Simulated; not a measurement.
# TaHf, a composed functional: a self-consistent calculation at fixed positions

Program: an electronic-structure code (development build), plane waves with its own PAW datasets. The cell is a known structure type with other elements put in, at an estimated volume. It was generated, and needn't be a real material.

## Input

Lengths are in Å, energies in eV and positions fractional. Keys for the starting density, mixing and convergence are left out.

```yaml
crystal:
  lattice:
    - [3.361992, 0.0, 0.0]
    - [0.0, 3.361992, 0.0]
    - [0.0, 0.0, 3.361992]
  atoms:
    - { symbol: Ta, position: [0.5, 0.5, 0.5] }
    - { symbol: Hf, position: [0.0, 0.0, 0.0] }
kpoints:
  mp_grid: { grid: [5, 5, 5], shift: [0.0, 0.0, 0.0] }
magnetization:
  spin_polarized: false
scf:
  occupations: { method: fermi_dirac }
  lower_state_search: "off"
hamiltonian:
  pseudopotentials: { kind: paw }
  xc: { exchange: r2scan, correlation: pbesol }
basis:
  ecutwfc: 500
```

## Result

- Free energy: -25700.8986 eV per cell, -12850.4493 eV per atom (its zero depends on the PAW datasets)
- Energy extrapolated to zero smearing: -25700.8201 eV per cell
- Valence electrons: 39
- k-points at the start of the run: 10
- Spin: not polarised

Electrons near each atom are the smooth valence density's integral over a sphere (radii in Å: Ta 1.40, Hf 1.40). The spheres may overlap, only waves up to 11 Å⁻¹ are summed, and the values aren't ionic charges.

| Atom | Electrons |
|---|---|
| Ta 1 | 11.29 |
| Hf 2 | 24.24 |

Long-wave Fourier components of the smooth valence density, as its integral over the cell times exp(-iG·r), in electrons:

| h k l | d, Å | Re | Im |
|---|---|---|---|
| 0 0 1 | 3.362 | 11.2 | 0.00 |
| 0 1 0 | 3.362 | 11.2 | 0.00 |
| 1 0 0 | 3.362 | 11.2 | 0.00 |
| 0 1 1 | 2.377 | 19.2 | 0.00 |
| 0 1 -1 | 2.377 | 19.2 | 0.00 |
| 1 0 1 | 2.377 | 19.2 | 0.00 |
| 1 0 -1 | 2.377 | 19.2 | 0.00 |
| 1 1 0 | 2.377 | 19.2 | 0.00 |
| 1 -1 0 | 2.377 | 19.2 | 0.00 |
| 1 1 1 | 1.941 | 8.51 | 0.00 |
| 1 1 -1 | 1.941 | 8.51 | 0.00 |
| 1 -1 1 | 1.941 | 8.51 | 0.00 |
| 1 -1 -1 | 1.941 | 8.51 | 0.00 |
| 0 0 2 | 1.681 | 11.9 | 0.00 |

This state isn't known to be the ground state.
